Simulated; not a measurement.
# Ni3Ti, a composed functional: a self-consistent calculation at fixed positions

Program: an electronic-structure code (development build), plane waves with its own PAW datasets. The cell is a known structure type with other elements put in, at an estimated volume. It was generated, and needn't be a real material.

## Input

Lengths are in Å, energies in eV and positions fractional. Keys for the starting density, mixing and convergence are left out.

```yaml
crystal:
  lattice:
    - [3.639447, 0.0, 0.0]
    - [0.0, 3.639447, 0.0]
    - [0.0, 0.0, 3.639447]
  atoms:
    - { symbol: Ni, position: [0.0, 0.5, 0.5] }
    - { symbol: Ni, position: [0.5, 0.0, 0.5] }
    - { symbol: Ni, position: [0.5, 0.5, 0.0] }
    - { symbol: Ti, position: [0.0, 0.0, 0.0] }
kpoints:
  mp_grid: { grid: [3, 3, 3], shift: [0, 0, 0] }
magnetization:
  spin_polarized: false
scf:
  occupations: { method: cold, width: 0.0547 }
hamiltonian:
  pseudopotentials: { kind: paw }
  xc: { exchange: pbe, correlation: pbe, exx: { coeff: 0.352 } }
basis:
  ecutwfc: 420
```

## Result

The hybrid ran on the mesh above. Its free energy and density were then corrected to a 5×5×5 mesh, by adding the change that a PBE run showed between the two meshes.

- Free energy: -20011.6201 eV per cell, -5002.9050 eV per atom (its zero depends on the PAW datasets)
- Valence electrons: 66
- k-points at the start of the run: 4
- Spin: not polarised

Electrons near each atom are the smooth valence density's integral over a sphere (radii in Å: Ni 1.38, Ti 1.40). The spheres may overlap, only waves up to 11 Å⁻¹ are summed, and the values aren't ionic charges.

| Atom | Electrons |
|---|---|
| Ni 1 | 17.98 |
| Ni 2 | 17.98 |
| Ni 3 | 17.98 |
| Ti 4 | 11.09 |

Long-wave Fourier components of the smooth valence density, as the integral over the cell of the density times exp(-iG·r), in electrons:

| h k l | d, Å | Re | Im |
|---|---|---|---|
| 0 0 1 | 3.639 | -6.65 | 0.00 |
| 0 1 0 | 3.639 | -6.65 | 0.00 |
| 1 0 0 | 3.639 | -6.65 | 0.00 |
| 0 1 1 | 2.574 | -6.38 | 0.00 |
| 0 1 -1 | 2.574 | -6.38 | 0.00 |
| 1 0 1 | 2.574 | -6.38 | 0.00 |
| 1 0 -1 | 2.574 | -6.38 | 0.00 |
| 1 1 0 | 2.574 | -6.38 | 0.00 |
| 1 -1 0 | 2.574 | -6.38 | 0.00 |
| 1 1 1 | 2.101 | 37.8 | 0.00 |
| 1 1 -1 | 2.101 | 37.8 | 0.00 |
| 1 -1 1 | 2.101 | 37.8 | 0.00 |
| 1 -1 -1 | 2.101 | 37.8 | 0.00 |
| 0 0 2 | 1.820 | 33.1 | 0.00 |

This state isn't known to be the ground state. Spin polarisation was switched off, and a magnetic state may lie much lower.
